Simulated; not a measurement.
# CoSe6Zr, r2SCAN with spin-orbit coupling: a self-consistent calculation at fixed positions

Program: an electronic-structure code (development build), plane waves with its own PAW datasets. The cell is a crystal's, with a point defect. It was generated, and needn't be a real material.

## Input

Lengths are in Å, energies in eV and positions fractional. Keys for the starting density, mixing and convergence are left out.

```yaml
crystal:
  lattice:
    - [6.926883, 0.146991, -0.05923]
    - [-3.336144, 5.907091, 0.225827]
    - [-3.471513, 2.113218, 5.84639]
  atoms:
    - { symbol: Co, position: [0.977674, 0.998856, 0.935996], spin: 3, spin_axis: [0.99974, 0.02121, -0.00855] }
    - { symbol: Se, position: [0.507978, 0.555362, 0.477739] }
    - { symbol: Se, position: [0.16405, 0.247325, 0.262823] }
    - { symbol: Zr, position: [0.742193, 0.658269, 0.277656] }
    - { symbol: Se, position: [0.393091, 0.887107, 0.248005] }
    - { symbol: Se, position: [0.848762, 0.74443, 0.766862] }
    - { symbol: Se, position: [0.216097, 0.357006, 0.729252] }
    - { symbol: Se, position: [0.611899, 0.085906, 0.757275] }
kpoints:
  mp_grid: { grid: [3, 3, 3], shift: [0.0, 0.5, 0.5] }
magnetization:
  noncollinear: true
  spin_orbit: true
scf:
  occupations: { method: fermi_dirac }
hamiltonian:
  pseudopotentials: { kind: paw_fr }
  xc: r2scan
basis:
  ecutwfc: 500
```

## Result

- Free energy: -42164.7816 eV per cell, -5270.5977 eV per atom (its zero depends on the PAW datasets)
- Energy extrapolated to zero smearing: -42164.6706 eV per cell
- Valence electrons: 125
- k-points at the start of the run: 27
- Spin: spinor wavefunctions
- Total spin moment of the cell: about (2.1, 0.0, 0.0) μB

Electrons near each atom are the smooth valence density's integral over a sphere (radii in Å: Co 1.39, Se 1.40, Zr 1.40). The spheres may overlap, only waves up to 11 Å⁻¹ are summed, and the values aren't ionic charges. The spin moments are the program's own, under a smooth weight round each atom that overlaps its neighbours', so an atom can show some of a neighbour's spin and they needn't add up to the total.

| Atom | Electrons | Spin moment (x, y, z), μB |
|---|---|---|
| Co 1 | 16.55 | 1.69, 0.04, -0.01 |
| Se 2 | 15.43 | -0.03, 0.00, 0.00 |
| Se 3 | 14.70 | 0.03, 0.00, 0.00 |
| Zr 4 | 9.84 | -0.23, -0.01, 0.00 |
| Se 5 | 14.97 | 0.05, 0.00, 0.00 |
| Se 6 | 14.96 | 0.20, 0.01, 0.00 |
| Se 7 | 14.82 | 0.00, 0.00, 0.00 |
| Se 8 | 14.78 | 0.20, 0.01, 0.00 |

Long-wave Fourier components of the smooth valence density, as its integral over the cell times exp(-iG·r), in electrons:

| h k l | d, Å | Re | Im |
|---|---|---|---|
| 1 0 0 | 5.784 | -2.62 | -2.06 |
| 0 0 1 | 5.741 | -1.99 | 9.05 |
| 1 -1 -1 | 5.649 | -0.75 | -8.34 |
| 0 1 0 | 5.525 | 11.0 | 3.43 |
| 0 1 1 | 5.066 | 36.1 | 2.45 |
| 1 0 -1 | 4.940 | 45.4 | -8.21 |
| 1 -1 0 | 4.747 | 38.8 | 13.5 |
| 1 -1 -2 | 3.558 | 9.67 | -18.2 |
| 1 0 1 | 3.547 | 6.15 | 14.4 |
| 1 1 0 | 3.515 | -18.1 | -1.40 |
| 2 -1 -1 | 3.461 | 5.85 | -6.96 |
| 1 -2 -1 | 3.386 | -3.54 | 10.4 |
| 0 1 -1 | 3.386 | 19.6 | -5.08 |
| 0 1 2 | 3.074 | -13.9 | 13.2 |

This state isn't known to be the ground state.
